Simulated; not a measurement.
# CrGa8N9, PBE +U: a self-consistent calculation at fixed positions

Program: an electronic-structure code (development build), plane waves with its own PAW datasets. The cell is a slab in vacuum. It was generated, and needn't be a real material.

## Input

Lengths are in Å, energies in eV and positions fractional. Keys for the starting density, mixing and convergence are left out.

```yaml
crystal:
  lattice:
    - [9.69817569, 0.0, 0.0]
    - [-4.84908784, 8.39886652, 0.0]
    - [0.0, 0.0, 12.0]
  atoms:
    - { symbol: Cr, position: [0.0, 0.0, 0.5], spin: 2.0 }
    - { symbol: Ga, position: [0.0, 0.333333333, 0.5] }
    - { symbol: Ga, position: [0.0, 0.666666667, 0.5] }
    - { symbol: Ga, position: [0.333333333, 0.0, 0.5] }
    - { symbol: Ga, position: [0.333333333, 0.333333333, 0.5] }
    - { symbol: Ga, position: [0.333333333, 0.666666667, 0.5] }
    - { symbol: Ga, position: [0.666666667, 0.0, 0.5] }
    - { symbol: Ga, position: [0.666666667, 0.333333333, 0.5] }
    - { symbol: Ga, position: [0.666666667, 0.666666667, 0.5] }
    - { symbol: "N", position: [0.111111111, 0.222222222, 0.5] }
    - { symbol: "N", position: [0.111111111, 0.555555556, 0.5] }
    - { symbol: "N", position: [0.111111111, 0.888888889, 0.5] }
    - { symbol: "N", position: [0.444444444, 0.222222222, 0.5] }
    - { symbol: "N", position: [0.444444444, 0.555555556, 0.5] }
    - { symbol: "N", position: [0.444444444, 0.888888889, 0.5] }
    - { symbol: "N", position: [0.777777778, 0.222222222, 0.5] }
    - { symbol: "N", position: [0.777777778, 0.555555556, 0.5] }
    - { symbol: "N", position: [0.777777778, 0.888888889, 0.5] }
kpoints:
  mp_grid: { grid: [2, 2, 1], shift: [0.0, 0.0, 0.0] }
magnetization:
  spin_polarized: true
scf:
  occupations: { method: fermi_dirac, width: 0.0317 }
hamiltonian:
  pseudopotentials: { kind: paw }
  xc: pbe
  hubbard:
    projectors: all-electron-ortho-atomic
    sites: [{ species: Cr, l: d, u_eff: 4.33 }]
basis:
  ecutwfc: 420
total_charge: 1
```

## Result

- Free energy: -37093.2837 eV per cell, -2060.7380 eV per atom (its zero depends on the PAW datasets)
- Energy extrapolated to zero smearing: -37093.2712 eV per cell
- Valence electrons: 162
- k-points at the start of the run: 2
- Spin: collinear
- Total spin moment of the cell: about 2.0 μB

Electrons near each atom are the smooth valence density's integral over a sphere (radii in Å: Cr 1.40, Ga 1.40, N 1.02). The spheres may overlap, only waves up to 11 Å⁻¹ are summed, and the values aren't ionic charges. The spin moments are the program's own, from other spheres that don't overlap.

| Atom | Electrons | Spin moment, μB |
|---|---|---|
| Cr 1 | 13.92 | 2.25 |
| Ga 2 | 12.82 | 0.00 |
| Ga 3 | 12.82 | 0.00 |
| Ga 4 | 12.82 | 0.00 |
| Ga 5 | 12.82 | 0.00 |
| Ga 6 | 12.83 | 0.00 |
| Ga 7 | 12.82 | 0.00 |
| Ga 8 | 12.82 | 0.00 |
| Ga 9 | 12.82 | 0.00 |
| N 10 | 4.97 | -0.22 |
| N 11 | 4.97 | -0.04 |
| N 12 | 4.97 | -0.22 |
| N 13 | 4.97 | -0.02 |
| N 14 | 4.97 | -0.04 |
| N 15 | 4.97 | -0.04 |
| N 16 | 4.97 | -0.02 |
| N 17 | 4.97 | -0.02 |
| N 18 | 4.97 | -0.22 |

Eigenvalues of the Hubbard occupation matrices (spin up; spin down):

- Cr 1 3d: 0.45 0.45 0.90 0.90 0.96; 0.06 0.10 0.10 0.23 0.23

Long-wave Fourier components of the smooth valence density, as its integral over the cell times exp(-iG·r), in electrons:

| h k l | d, Å | Re | Im |
|---|---|---|---|
| 0 0 1 | 12.000 | -158 | 0.00 |
| 1 -1 0 | 8.399 | 0.80 | -0.03 |
| 0 1 0 | 8.399 | 0.80 | -0.03 |
| 1 0 0 | 8.399 | 0.80 | 0.03 |
| 1 -1 1 | 6.881 | -0.75 | 0.03 |
| 1 -1 -1 | 6.881 | -0.75 | 0.03 |
| 0 1 1 | 6.881 | -0.75 | 0.03 |
| 0 1 -1 | 6.881 | -0.75 | 0.03 |
| 1 0 1 | 6.881 | -0.75 | -0.03 |
| 1 0 -1 | 6.881 | -0.75 | -0.03 |
| 0 0 2 | 6.000 | 146 | 0.00 |
| 0 1 2 | 4.882 | 0.60 | -0.01 |
| 0 1 -2 | 4.882 | 0.60 | -0.01 |
| 1 0 2 | 4.882 | 0.60 | 0.01 |

This state isn't known to be the ground state.
